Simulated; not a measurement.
# Ba2TiClO2, a composed functional: a self-consistent calculation at fixed positions

Program: an electronic-structure code (development build), plane waves with its own PAW datasets. The cell is a known structure type with other elements put in, at an estimated volume. It was generated, and needn't be a real material.

## Input

Lengths are in Å, energies in eV and positions fractional. Keys for the starting density, mixing and convergence are left out.

```yaml
crystal:
  lattice:
    - [4.18674536, 0.0, 0.0]
    - [-2.09337268, 3.62583252, 0.0]
    - [-2.09337268, 1.20861084, 9.58976837]
  atoms:
    - { symbol: Ba, position: [0.7475, 0.2525, 0.2425] }
    - { symbol: Ba, position: [0.2525, 0.7475, 0.7575] }
    - { symbol: Ti, position: [0.5, 0.5, 0.5], spin: 1.0 }
    - { symbol: Cl, position: [0.0, 0.0, 0.0] }
    - { symbol: O, position: [0.439, 0.561, 0.317] }
    - { symbol: O, position: [0.561, 0.439, 0.683] }
kpoints:
  mp_grid: { grid: [5, 5, 2], shift: [0, 0, 0] }
magnetization:
  spin_polarized: true
scf:
  occupations: { method: fermi_dirac }
hamiltonian:
  pseudopotentials: { kind: paw }
  xc: { exchange: pbesol, correlation: pbesol, exx: { coeff: 0.381 } }
basis:
  ecutwfc: 420
```

## Result

- Free energy: -16502.5760 eV per cell, -2750.4293 eV per atom (its zero depends on the PAW datasets)
- Energy extrapolated to zero smearing: -16502.5738 eV per cell
- Valence electrons: 51
- k-points at the start of the run: 18
- Spin: collinear
- Total spin moment of the cell: about 1.5 μB

Electrons near each atom are the smooth valence density's integral over a sphere (radii in Å: Ba 1.40, Ti 1.40, Cl 1.28, O 0.95). The spheres may overlap, only waves up to 11 Å⁻¹ are summed, and the values aren't ionic charges. The spin moments are the program's own, from other spheres that don't overlap.

| Atom | Electrons | Spin moment, μB |
|---|---|---|
| Ba 1 | 7.42 | 0.01 |
| Ba 2 | 7.42 | 0.01 |
| Ti 3 | 11.88 | 0.59 |
| Cl 4 | 6.24 | 0.00 |
| O 5 | 5.84 | -0.02 |
| O 6 | 5.84 | -0.02 |

Long-wave Fourier components of the smooth valence density, as its integral over the cell times exp(-iG·r), in electrons:

| h k l | d, Å | Re | Im |
|---|---|---|---|
| 0 0 1 | 9.590 | -8.75 | 0.00 |
| 0 0 2 | 4.795 | -4.69 | 0.00 |
| 0 1 0 | 3.597 | -13.3 | 0.00 |
| 1 0 0 | 3.597 | -13.3 | 0.00 |
| 1 -1 -1 | 3.597 | -13.3 | 0.00 |
| 0 1 1 | 3.516 | 10.6 | 0.00 |
| 1 0 -1 | 3.516 | 10.6 | 0.00 |
| 1 -1 0 | 3.516 | 10.6 | 0.00 |
| 0 1 -1 | 3.238 | 19.7 | 0.00 |
| 1 0 1 | 3.238 | 19.7 | 0.00 |
| 1 -1 -2 | 3.238 | 19.7 | 0.00 |
| 0 0 3 | 3.197 | 4.18 | 0.00 |
| 1 0 -2 | 3.068 | -0.98 | 0.00 |
| 0 1 2 | 3.068 | -0.98 | 0.00 |

This state isn't known to be the ground state.
